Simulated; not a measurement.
# Au24In8, a composed functional: a self-consistent calculation at fixed positions

Program: an electronic-structure code (development build), plane waves with its own PAW datasets. The cell is strained, with displaced atoms. It was generated, and needn't be a real material.

## Input

Lengths are in Å, energies in eV and positions fractional. Keys for the starting density, mixing and convergence are left out.

```yaml
crystal:
  lattice:
    - [5.35108, -0.131561, -0.04068]
    - [-0.212956, 9.680585, -0.444517]
    - [-0.071703, -0.484042, 10.614463]
  atoms:
    - { symbol: Au, position: [0.992953, 0.248928, 0.334999] }
    - { symbol: Au, position: [0.979266, 0.242448, 0.831784] }
    - { symbol: Au, position: [0.982757, 0.738016, 0.336464] }
    - { symbol: Au, position: [0.975313, 0.735077, 0.833355] }
    - { symbol: Au, position: [0.49254, 0.995537, 0.16411] }
    - { symbol: Au, position: [0.501689, 0.008057, 0.665902] }
    - { symbol: Au, position: [0.495732, 0.506246, 0.16389] }
    - { symbol: Au, position: [0.488792, 0.509205, 0.66443] }
    - { symbol: In, position: [0.99092, 0.998302, 0.173158] }
    - { symbol: In, position: [0.010218, 0.003593, 0.670726] }
    - { symbol: In, position: [0.999579, 0.496487, 0.161642] }
    - { symbol: In, position: [0.99764, 0.497684, 0.661413] }
    - { symbol: In, position: [0.487864, 0.253754, 0.331121] }
    - { symbol: In, position: [0.516335, 0.259904, 0.835168] }
    - { symbol: In, position: [0.507756, 0.738691, 0.339177] }
    - { symbol: In, position: [0.494521, 0.752923, 0.835486] }
    - { symbol: Au, position: [0.229247, 0.001113, 0.420555] }
    - { symbol: Au, position: [0.254833, 0.997467, 0.914202] }
    - { symbol: Au, position: [0.246665, 0.494682, 0.418613] }
    - { symbol: Au, position: [0.245352, 0.498218, 0.918298] }
    - { symbol: Au, position: [0.754086, 0.014936, 0.421198] }
    - { symbol: Au, position: [0.753497, 0.998839, 0.925666] }
    - { symbol: Au, position: [0.73869, 0.493394, 0.408032] }
    - { symbol: Au, position: [0.755284, 0.501843, 0.909302] }
    - { symbol: Au, position: [0.743031, 0.254885, 0.083997] }
    - { symbol: Au, position: [0.760932, 0.247477, 0.578684] }
    - { symbol: Au, position: [0.762454, 0.754617, 0.089078] }
    - { symbol: Au, position: [0.758889, 0.758491, 0.577136] }
    - { symbol: Au, position: [0.256401, 0.243102, 0.082998] }
    - { symbol: Au, position: [0.237019, 0.253582, 0.593446] }
    - { symbol: Au, position: [0.259255, 0.752752, 0.084285] }
    - { symbol: Au, position: [0.246154, 0.751146, 0.586152] }
kpoints:
  mp_grid: { grid: [4, 2, 2], shift: [0.5, 0.0, 0.0] }
magnetization:
  spin_polarized: false
scf:
  occupations: { method: methfessel_paxton, width: 0.0503 }
  lower_state_search: "off"
hamiltonian:
  pseudopotentials: { kind: paw }
  xc: { exchange: pbe, correlation: lda }
basis:
  ecutwfc: 420
```

## Result

- Free energy: -363030.4052 eV per cell, -11344.7002 eV per atom (its zero depends on the PAW datasets)
- Energy extrapolated to zero smearing: -363030.4048 eV per cell
- Valence electrons: 560
- k-points at the start of the run: 8
- Spin: not polarised

Electrons near each atom are the smooth valence density's integral over a sphere (radii in Å: Au 1.40, In 1.40). The spheres may overlap, only waves up to 11 Å⁻¹ are summed, and the values aren't ionic charges.

| Atom | Electrons |
|---|---|
| Au 1 | 18.07 |
| Au 2 | 18.07 |
| Au 3 | 18.05 |
| Au 4 | 18.04 |
| Au 5 | 18.04 |
| Au 6 | 18.02 |
| Au 7 | 18.04 |
| Au 8 | 18.02 |
| In 9 | 11.67 |
| In 10 | 11.68 |
| In 11 | 11.66 |
| In 12 | 11.68 |
| In 13 | 11.67 |
| In 14 | 11.70 |
| In 15 | 11.66 |
| In 16 | 11.65 |
| Au 17 | 18.01 |
| Au 18 | 18.01 |
| Au 19 | 18.06 |
| Au 20 | 18.03 |
| Au 21 | 18.07 |
| Au 22 | 18.02 |
| Au 23 | 18.07 |
| Au 24 | 18.09 |
| Au 25 | 18.05 |
| Au 26 | 18.09 |
| Au 27 | 18.05 |
| Au 28 | 18.03 |
| Au 29 | 18.02 |
| Au 30 | 18.07 |
| Au 31 | 18.04 |
| Au 32 | 18.03 |

Long-wave Fourier components of the smooth valence density, as its integral over the cell times exp(-iG·r), in electrons:

| h k l | d, Å | Re | Im |
|---|---|---|---|
| 0 0 1 | 10.580 | -0.85 | -0.03 |
| 0 1 0 | 9.642 | -1.75 | -2.10 |
| 0 1 -1 | 7.477 | -0.15 | 1.40 |
| 0 1 1 | 6.821 | 0.94 | 3.31 |
| 1 0 0 | 5.346 | 4.94 | 5.49 |
| 0 0 2 | 5.290 | 23.5 | -1.18 |
| 0 1 -2 | 4.829 | 2.76 | 5.92 |
| 0 2 0 | 4.821 | 0.30 | -6.36 |
| 1 0 -1 | 4.806 | -7.41 | -1.05 |
| 1 -1 0 | 4.773 | 1.52 | 2.23 |
| 1 0 1 | 4.738 | -4.00 | 2.80 |
| 1 1 0 | 4.584 | 1.86 | -0.60 |
| 0 2 -1 | 4.547 | -0.50 | 2.42 |
| 0 1 2 | 4.468 | 6.00 | -4.92 |

This state isn't known to be the ground state.
